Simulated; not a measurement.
# Yb4Mg4Pd4, a composed functional: a self-consistent calculation at fixed positions

Program: an electronic-structure code (development build), plane waves with its own PAW datasets. The cell is strained, with displaced atoms. It was generated, and needn't be a real material.

## Input

Lengths are in Å, energies in eV and positions fractional. Keys for the starting density, mixing and convergence are left out.

```yaml
crystal:
  lattice:
    - [7.366057, -0.014639, 0.019225]
    - [-0.008516, 4.269454, 0.01647]
    - [0.022416, 0.033014, 8.545018]
  atoms:
    - { symbol: Yb, position: [0.008805, 0.235894, 0.67653] }
    - { symbol: Yb, position: [0.45214, 0.811813, 0.18006] }
    - { symbol: Yb, position: [0.550746, 0.251258, 0.837642] }
    - { symbol: Yb, position: [0.984168, 0.775204, 0.331398] }
    - { symbol: Mg, position: [0.13213, 0.229024, 0.07237] }
    - { symbol: Mg, position: [0.362147, 0.730388, 0.569291] }
    - { symbol: Mg, position: [0.640573, 0.270688, 0.426589] }
    - { symbol: Mg, position: [0.888055, 0.76845, 0.946535] }
    - { symbol: Pd, position: [0.289566, 0.220873, 0.382736] }
    - { symbol: Pd, position: [0.218728, 0.810899, 0.882693] }
    - { symbol: Pd, position: [0.738921, 0.239515, 0.131297] }
    - { symbol: Pd, position: [0.708009, 0.775777, 0.612031] }
kpoints:
  mp_grid: { grid: [3, 4, 2], shift: [0.5, 0.0, 0.0] }
magnetization:
  spin_polarized: false
scf:
  occupations: { method: fermi_dirac }
  lower_state_search: standard
hamiltonian:
  pseudopotentials: { kind: paw }
  xc: { exchange: r2scan, correlation: pbesol }
basis:
  ecutwfc: 500
```

## Result

- Free energy: -90964.6711 eV per cell, -7580.3893 eV per atom (its zero depends on the PAW datasets)
- Energy extrapolated to zero smearing: -90964.4282 eV per cell
- Valence electrons: 208
- k-points at the start of the run: 14
- Spin: not polarised

Electrons near each atom are the smooth valence density's integral over a sphere (radii in Å: Yb 1.40, Mg 1.40, Pd 1.40). The spheres may overlap, only waves up to 11 Å⁻¹ are summed, and the values aren't ionic charges.

| Atom | Electrons |
|---|---|
| Yb 1 | 21.98 |
| Yb 2 | 22.06 |
| Yb 3 | 21.99 |
| Yb 4 | 21.99 |
| Mg 5 | 9.07 |
| Mg 6 | 9.04 |
| Mg 7 | 9.11 |
| Mg 8 | 9.06 |
| Pd 9 | 17.41 |
| Pd 10 | 17.38 |
| Pd 11 | 17.36 |
| Pd 12 | 17.37 |

Long-wave Fourier components of the smooth valence density, as its integral over the cell times exp(-iG·r), in electrons:

| h k l | d, Å | Re | Im |
|---|---|---|---|
| 0 0 1 | 8.545 | -0.73 | -3.42 |
| 1 0 0 | 7.366 | -2.98 | 0.83 |
| 1 0 1 | 5.594 | -14.6 | 2.99 |
| 1 0 -1 | 5.565 | -3.67 | -5.51 |
| 0 0 2 | 4.272 | -17.4 | 2.45 |
| 0 1 0 | 4.269 | 23.4 | -2.54 |
| 0 1 1 | 3.831 | 19.8 | -8.21 |
| 0 1 -1 | 3.807 | -9.38 | 2.08 |
| 1 0 2 | 3.704 | 23.5 | 1.42 |
| 1 -1 0 | 3.700 | -8.69 | -11.3 |
| 1 1 0 | 3.687 | 9.46 | -1.75 |
| 1 0 -2 | 3.687 | -24.2 | -2.90 |
| 2 0 0 | 3.683 | 14.3 | -6.43 |
| 1 -1 -1 | 3.401 | -17.8 | -13.9 |

This state isn't known to be the ground state.
